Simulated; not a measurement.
# Si2YbPt2, r2SCAN with spin-orbit coupling: a self-consistent calculation at fixed positions

Program: an electronic-structure code (development build), plane waves with its own PAW datasets. The cell is a known structure type with other elements put in, then strained and with its atoms displaced. It was generated, and needn't be a real material.

## Input

Lengths are in Å, energies in eV and positions fractional. Keys for the starting density, mixing and convergence are left out.

```yaml
crystal:
  lattice:
    - [0.125342, 4.217619, 0.036091]
    - [4.304343, 0.125342, -0.070696]
    - [2.300629, 2.127686, -5.041897]
  atoms:
    - { symbol: Si, position: [0.314203, 0.332532, 0.271856] }
    - { symbol: Si, position: [0.601349, 0.628354, 0.735117] }
    - { symbol: Yb, position: [0.012003, 0.96762, 0.996789], spin: 1, spin_axis: [0.38755, 0.35841, -0.84932] }
    - { symbol: Pt, position: [0.69943, 0.255984, 0.498939] }
    - { symbol: Pt, position: [0.278897, 0.767182, 0.468818] }
kpoints:
  mp_grid: { grid: [5, 5, 4], shift: [0.0, 0.5, 0.0] }
magnetization:
  noncollinear: true
  spin_orbit: true
scf:
  occupations: { method: fermi_dirac }
hamiltonian:
  pseudopotentials: { kind: paw_fr }
  xc: r2scan
basis:
  ecutwfc: 500
```

## Result

- Free energy: -40087.8677 eV per cell, -8017.5735 eV per atom (its zero depends on the PAW datasets)
- Energy extrapolated to zero smearing: -40087.7782 eV per cell
- Valence electrons: 68
- k-points at the start of the run: 100
- Spin: spinor wavefunctions, with every site's spin moment under 0.01 μB

Electrons near each atom are the smooth valence density's integral over a sphere (radii in Å: Si 1.40, Yb 1.40, Pt 1.40). The spheres may overlap, only waves up to 11 Å⁻¹ are summed, and the values aren't ionic charges.

| Atom | Electrons |
|---|---|
| Si 1 | 3.94 |
| Si 2 | 3.66 |
| Yb 3 | 21.93 |
| Pt 4 | 17.28 |
| Pt 5 | 17.35 |

Long-wave Fourier components of the smooth valence density, as its integral over the cell times exp(-iG·r), in electrons:

| h k l | d, Å | Re | Im |
|---|---|---|---|
| 0 0 1 | 5.022 | -9.65 | -2.59 |
| 0 1 1 | 4.000 | 17.2 | 3.97 |
| 1 0 0 | 3.910 | 9.83 | -2.50 |
| 0 1 0 | 3.902 | 17.0 | 3.46 |
| 1 0 1 | 3.858 | 20.0 | -1.00 |
| 1 1 1 | 3.101 | -3.26 | 1.23 |
| 1 -1 0 | 2.922 | -3.19 | -7.11 |
| 0 1 2 | 2.686 | 13.0 | 3.41 |
| 1 1 2 | 2.651 | 33.7 | 6.25 |
| 1 0 -1 | 2.645 | 22.6 | -1.34 |
| 1 1 0 | 2.626 | 32.7 | 1.65 |
| 0 1 -1 | 2.598 | 13.3 | 3.32 |
| 1 0 2 | 2.597 | 14.8 | -0.62 |
| 1 -1 -1 | 2.567 | 31.5 | -3.65 |

This state isn't known to be the ground state.
